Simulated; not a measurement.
# F6KYCs2, PBE: a self-consistent calculation at fixed positions

Program: an electronic-structure code (development build), plane waves with its own PAW datasets. The cell is strained, with displaced atoms. It was generated, and needn't be a real material.

## Input

Lengths are in Å, energies in eV and positions fractional. Keys for the starting density, mixing and convergence are left out.

```yaml
crystal:
  lattice:
    - [0.005009, 4.770255, 4.823976]
    - [4.820737, -0.063974, 4.892959]
    - [4.754932, 4.773433, 0.001831]
  atoms:
    - { symbol: F, position: [0.733111, 0.248127, 0.242153] }
    - { symbol: F, position: [0.205798, 0.767385, 0.223077] }
    - { symbol: F, position: [0.220848, 0.778233, 0.765685] }
    - { symbol: F, position: [0.780027, 0.211078, 0.785435] }
    - { symbol: F, position: [0.209204, 0.22851, 0.789576] }
    - { symbol: F, position: [0.758669, 0.804006, 0.211498] }
    - { symbol: K, position: [0.525872, 0.499787, 0.487002] }
    - { symbol: "Y", position: [0.979524, 0.007308, 0.018089] }
    - { symbol: Cs, position: [0.225308, 0.263961, 0.246609] }
    - { symbol: Cs, position: [0.752152, 0.732738, 0.729558] }
kpoints:
  mp_grid: { grid: [3, 3, 3], shift: [0.5, 0.0, 0.5] }
magnetization:
  spin_polarized: false
scf:
  occupations: { method: fermi_dirac }
  lower_state_search: "off"
hamiltonian:
  pseudopotentials: { kind: paw }
  xc: pbe
basis:
  ecutwfc: 420
```

## Result

- Free energy: -21594.4992 eV per cell, -2159.4499 eV per atom (its zero depends on the PAW datasets)
- Energy extrapolated to zero smearing: -21594.4992 eV per cell
- Valence electrons: 80
- k-points at the start of the run: 14
- Spin: not polarised

Electrons near each atom are the smooth valence density's integral over a sphere (radii in Å: F 0.96, K 1.40, Y 1.40, Cs 1.40). The spheres may overlap, only waves up to 11 Å⁻¹ are summed, and the values aren't ionic charges.

| Atom | Electrons |
|---|---|
| F 1 | 6.71 |
| F 2 | 6.72 |
| F 3 | 6.68 |
| F 4 | 6.73 |
| F 5 | 6.70 |
| F 6 | 6.73 |
| K 7 | 7.87 |
| Y 8 | 9.22 |
| Cs 9 | 6.67 |
| Cs 10 | 6.68 |

Long-wave Fourier components of the smooth valence density, as its integral over the cell times exp(-iG·r), in electrons:

| h k l | d, Å | Re | Im |
|---|---|---|---|
| 0 1 0 | 5.637 | 6.55 | -0.67 |
| 1 1 1 | 5.538 | 8.88 | 0.80 |
| 0 0 1 | 5.535 | 7.16 | -1.60 |
| 1 0 0 | 5.531 | 7.73 | 2.65 |
| 1 1 0 | 4.857 | 17.3 | 0.91 |
| 1 0 1 | 4.803 | 17.6 | 0.58 |
| 0 1 1 | 4.785 | 16.6 | -1.04 |
| 0 1 -1 | 3.439 | 9.68 | -1.25 |
| 1 2 1 | 3.434 | 8.26 | 3.86 |
| 1 -1 0 | 3.411 | 8.14 | 0.56 |
| 2 1 1 | 3.392 | 8.69 | 0.61 |
| 1 0 -1 | 3.384 | 8.00 | -2.23 |
| 1 1 2 | 3.369 | 8.21 | -0.04 |
| 1 2 0 | 2.948 | -2.62 | 1.93 |

This state isn't known to be the ground state.
